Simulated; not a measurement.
# Sb2Mn2N, PBE: a self-consistent calculation at fixed positions

Program: an electronic-structure code (development build), plane waves with its own PAW datasets. The cell is a known structure type with other elements put in, then strained and with its atoms displaced. It was generated, and needn't be a real material.

## Input

Lengths are in Å, energies in eV and positions fractional. Keys for the starting density, mixing and convergence are left out.

```yaml
crystal:
  lattice:
    - [2.204681, 3.594632, -0.038084]
    - [-1.964812, 3.456144, -0.027122]
    - [-0.018065, -0.062038, 6.823515]
  atoms:
    - { symbol: Sb, position: [0.339113, 0.342097, 0.256089] }
    - { symbol: Sb, position: [0.655931, 0.674466, 0.741292] }
    - { symbol: Mn, position: [0.331577, 0.339713, 0.624173] }
    - { symbol: Mn, position: [0.687186, 0.662523, 0.381282] }
    - { symbol: "N", position: [0.990465, 0.007741, 0.994671] }
kpoints:
  mp_grid: { grid: [5, 5, 3], shift: [0.0, 0.0, 0.0] }
magnetization:
  spin_polarized: false
scf:
  occupations: { method: fermi_dirac }
  lower_state_search: "off"
hamiltonian:
  pseudopotentials: { kind: paw }
  xc: pbe
basis:
  ecutwfc: 420
```

## Result

- Free energy: -21143.0370 eV per cell, -4228.6074 eV per atom (its zero depends on the PAW datasets)
- Energy extrapolated to zero smearing: -21142.8657 eV per cell
- Valence electrons: 65
- k-points at the start of the run: 38
- Spin: not polarised

Electrons near each atom are the smooth valence density's integral over a sphere (radii in Å: Sb 1.40, Mn 1.40, N 1.02). The spheres may overlap, only waves up to 11 Å⁻¹ are summed, and the values aren't ionic charges.

| Atom | Electrons |
|---|---|
| Sb 1 | 13.23 |
| Sb 2 | 13.27 |
| Mn 3 | 14.66 |
| Mn 4 | 14.64 |
| N 5 | 4.22 |

Long-wave Fourier components of the smooth valence density, as its integral over the cell times exp(-iG·r), in electrons:

| h k l | d, Å | Re | Im |
|---|---|---|---|
| 0 0 1 | 6.823 | -16.6 | 0.48 |
| 1 0 0 | 3.693 | -17.6 | 0.66 |
| 1 1 0 | 3.519 | -17.3 | 1.16 |
| 0 1 0 | 3.482 | -18.2 | 0.42 |
| 0 0 2 | 3.411 | -14.6 | -0.13 |
| 1 0 -1 | 3.266 | 13.3 | 0.50 |
| 1 0 1 | 3.230 | 8.60 | -1.60 |
| 1 1 -1 | 3.151 | 8.22 | -0.38 |
| 0 1 -1 | 3.108 | 15.2 | -1.30 |
| 1 1 1 | 3.105 | 15.8 | 0.04 |
| 0 1 1 | 3.095 | 8.72 | 0.13 |
| 1 0 -2 | 2.523 | 25.8 | -0.43 |
| 1 0 2 | 2.489 | -4.61 | 2.21 |
| 1 1 -2 | 2.472 | -5.21 | -0.07 |

This state isn't known to be the ground state.
